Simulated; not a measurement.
# Nb6Si2, a composed functional: a self-consistent calculation at fixed positions

Program: an electronic-structure code (development build), plane waves with its own PAW datasets. The cell is a crystal's, with a point defect. It was generated, and needn't be a real material.

## Input

Lengths are in Å, energies in eV and positions fractional. Keys for the starting density, mixing and convergence are left out.

```yaml
crystal:
  lattice:
    - [4.367339, 0.011068, -4.376214]
    - [-0.000363, 4.354998, -0.011431]
    - [4.35393, -0.011794, 4.362804]
  atoms:
    - { symbol: Nb, position: [0.958395, 0.977385, 0.005678] }
    - { symbol: Si, position: [0.503947, 0.043864, 0.504163] }
    - { symbol: Nb, position: [0.207089, 0.574693, 0.812041] }
    - { symbol: Nb, position: [0.727277, 0.485806, 0.271816] }
    - { symbol: Nb, position: [0.998119, 0.970215, 0.452247] }
    - { symbol: Nb, position: [0.498947, 0.010219, 0.98219] }
    - { symbol: Si, position: [0.269261, 0.49038, 0.234849] }
    - { symbol: Nb, position: [0.755084, 0.458556, 0.728975] }
kpoints:
  mp_grid: { grid: [3, 4, 3], shift: [0.0, 0.5, 0.0] }
magnetization:
  spin_polarized: false
scf:
  occupations: { method: fermi_dirac }
  lower_state_search: "off"
hamiltonian:
  pseudopotentials: { kind: paw }
  xc: { exchange: { slater: 0.24, b88: 0.76 }, correlation: pbe }
basis:
  ecutwfc: 420
```

## Result

- Free energy: -28410.3829 eV per cell, -3551.2979 eV per atom (its zero depends on the PAW datasets)
- Energy extrapolated to zero smearing: -28410.2217 eV per cell
- Valence electrons: 86
- k-points at the start of the run: 18
- Spin: not polarised

Electrons near each atom are the smooth valence density's integral over a sphere (radii in Å: Nb 1.40, Si 1.40). The spheres may overlap, only waves up to 11 Å⁻¹ are summed, and the values aren't ionic charges.

| Atom | Electrons |
|---|---|
| Nb 1 | 11.38 |
| Si 2 | 3.07 |
| Nb 3 | 11.30 |
| Nb 4 | 11.24 |
| Nb 5 | 11.17 |
| Nb 6 | 11.19 |
| Si 7 | 3.12 |
| Nb 8 | 11.24 |

Long-wave Fourier components of the smooth valence density, as its integral over the cell times exp(-iG·r), in electrons:

| h k l | d, Å | Re | Im |
|---|---|---|---|
| 1 0 0 | 6.183 | 9.03 | 11.3 |
| 0 0 1 | 6.164 | 9.96 | 4.89 |
| 1 0 -1 | 4.369 | -12.1 | -3.98 |
| 1 0 1 | 4.361 | 0.31 | -3.98 |
| 0 1 0 | 4.355 | 0.97 | 2.75 |
| 1 1 0 | 3.566 | 11.2 | -0.41 |
| 0 1 -1 | 3.563 | 7.66 | 7.90 |
| 1 -1 0 | 3.554 | -0.72 | -9.63 |
| 0 1 1 | 3.550 | 4.54 | -4.99 |
| 1 1 -1 | 3.093 | -1.09 | 8.02 |
| 2 0 0 | 3.091 | 0.39 | -1.13 |
| 0 0 2 | 3.082 | 1.22 | 9.82 |
| 1 -1 1 | 3.082 | -11.0 | -4.36 |
| 1 1 1 | 3.081 | -10.4 | 4.19 |

This state isn't known to be the ground state.
